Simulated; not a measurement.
# LuPb3, a composed functional: a self-consistent calculation at fixed positions

Program: an electronic-structure code (development build), plane waves with its own PAW datasets. The cell is a known structure type with other elements put in, at an estimated volume. It was generated, and needn't be a real material.

## Input

Lengths are in Å, energies in eV and positions fractional. Keys for the starting density, mixing and convergence are left out.

```yaml
crystal:
  lattice:
    - [4.819544, 0.0, 0.0]
    - [0.0, 4.819544, 0.0]
    - [0.0, 0.0, 4.819544]
  atoms:
    - { symbol: Lu, position: [0.0, 0.0, 0.0] }
    - { symbol: Pb, position: [0.0, 0.5, 0.5] }
    - { symbol: Pb, position: [0.5, 0.0, 0.5] }
    - { symbol: Pb, position: [0.5, 0.5, 0.0] }
kpoints:
  mp_grid: { grid: [4, 4, 4], shift: [0.5, 0.5, 0.5] }
magnetization:
  spin_polarized: false
scf:
  occupations: { method: gaussian, width: 0.0176 }
  lower_state_search: "off"
hamiltonian:
  pseudopotentials: { kind: paw }
  xc: { exchange: { rpw86: 0.13, rpbe: 0.87 }, correlation: pbe }
basis:
  ecutwfc: 420
```

## Result

- Free energy: -50544.5903 eV per cell, -12636.1476 eV per atom (its zero depends on the PAW datasets)
- Energy extrapolated to zero smearing: -50544.5903 eV per cell
- Valence electrons: 67
- k-points at the start of the run: 4
- Spin: not polarised

Electrons near each atom are the smooth valence density's integral over a sphere (radii in Å: Lu 1.40, Pb 1.40). The spheres may overlap, only waves up to 11 Å⁻¹ are summed, and the values aren't ionic charges.

| Atom | Electrons |
|---|---|
| Lu 1 | 22.74 |
| Pb 2 | 12.05 |
| Pb 3 | 12.05 |
| Pb 4 | 12.05 |

Long-wave Fourier components of the smooth valence density, as its integral over the cell times exp(-iG·r), in electrons:

| h k l | d, Å | Re | Im |
|---|---|---|---|
| 0 0 1 | 4.819 | 10.3 | 0.00 |
| 0 1 0 | 4.819 | 10.3 | 0.00 |
| 1 0 0 | 4.819 | 10.3 | 0.00 |
| 0 1 1 | 3.408 | 9.80 | 0.00 |
| 0 1 -1 | 3.408 | 9.80 | 0.00 |
| 1 0 1 | 3.408 | 9.80 | 0.00 |
| 1 0 -1 | 3.408 | 9.80 | 0.00 |
| 1 1 0 | 3.408 | 9.80 | 0.00 |
| 1 -1 0 | 3.408 | 9.80 | 0.00 |
| 1 1 1 | 2.783 | 36.9 | 0.00 |
| 1 1 -1 | 2.783 | 36.9 | 0.00 |
| 1 -1 1 | 2.783 | 36.9 | 0.00 |
| 1 -1 -1 | 2.783 | 36.9 | 0.00 |
| 0 0 2 | 2.410 | 31.9 | 0.00 |

This state isn't known to be the ground state.
